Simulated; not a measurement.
# Fe2B2O6, a composed functional: a self-consistent calculation at fixed positions

Program: an electronic-structure code (development build), plane waves with its own PAW datasets. The cell is a known structure type with other elements put in, then strained and with its atoms displaced. It was generated, and needn't be a real material.

## Input

Lengths are in Å, energies in eV and positions fractional. Keys for the starting density, mixing and convergence are left out.

```yaml
crystal:
  lattice:
    - [4.563482, -0.104863, -0.157002]
    - [-2.372555, 3.948727, 0.026038]
    - [-2.466107, 1.291739, 4.486852]
  atoms:
    - { symbol: Fe, position: [0.011294, 0.010512, 0.991795] }
    - { symbol: Fe, position: [0.501321, 0.516174, 0.518494] }
    - { symbol: B, position: [0.278491, 0.761066, 0.754725] }
    - { symbol: B, position: [0.75627, 0.251378, 0.260439] }
    - { symbol: O, position: [0.532962, 0.758451, 0.742339] }
    - { symbol: O, position: [0.244826, 0.015901, 0.744745] }
    - { symbol: O, position: [0.968783, 0.457309, 0.755818] }
    - { symbol: O, position: [0.449874, 0.227349, 0.239773] }
    - { symbol: O, position: [0.752226, 0.000126, 0.208198] }
    - { symbol: O, position: [0.026551, 0.495393, 0.258459] }
kpoints:
  mp_grid: { grid: [5, 5, 4], shift: [0.5, 0.0, 0.5] }
magnetization:
  spin_polarized: false
scf:
  occupations: { method: fermi_dirac }
  lower_state_search: "off"
hamiltonian:
  pseudopotentials: { kind: paw }
  xc: { exchange: r2scan, correlation: pbe }
basis:
  ecutwfc: 500
```

## Result

- Free energy: -12693.8973 eV per cell, -1269.3897 eV per atom (its zero depends on the PAW datasets)
- Energy extrapolated to zero smearing: -12693.7685 eV per cell
- Valence electrons: 74
- k-points at the start of the run: 50
- Spin: not polarised

Electrons near each atom are the smooth valence density's integral over a sphere (radii in Å: Fe 1.40, B 1.15, O 0.95). The spheres may overlap, only waves up to 11 Å⁻¹ are summed, and the values aren't ionic charges.

| Atom | Electrons |
|---|---|
| Fe 1 | 16.60 |
| Fe 2 | 16.17 |
| B 3 | 7.00 |
| B 4 | 7.36 |
| O 5 | 6.16 |
| O 6 | 6.06 |
| O 7 | 5.97 |
| O 8 | 6.05 |
| O 9 | 5.98 |
| O 10 | 6.19 |

Long-wave Fourier components of the smooth valence density, as its integral over the cell times exp(-iG·r), in electrons:

| h k l | d, Å | Re | Im |
|---|---|---|---|
| 0 0 1 | 4.417 | 1.21 | 2.37 |
| 1 -1 -1 | 3.892 | -0.07 | -2.91 |
| 0 1 0 | 3.764 | 1.27 | -1.53 |
| 1 0 0 | 3.626 | 0.18 | -1.12 |
| 1 0 -1 | 3.441 | 15.7 | 1.47 |
| 1 -1 0 | 3.364 | 13.8 | 2.58 |
| 0 1 1 | 3.314 | 14.1 | -3.18 |
| 1 -1 -2 | 2.615 | 26.8 | 2.58 |
| 0 1 -1 | 2.560 | 30.0 | -1.50 |
| 1 0 1 | 2.424 | 25.4 | -0.71 |
| 1 -2 -1 | 2.302 | 12.0 | 3.51 |
| 2 -1 -1 | 2.276 | 10.1 | 0.66 |
| 1 0 -2 | 2.262 | -1.55 | -4.42 |
| 1 1 0 | 2.209 | 10.3 | -3.86 |

This state isn't known to be the ground state.
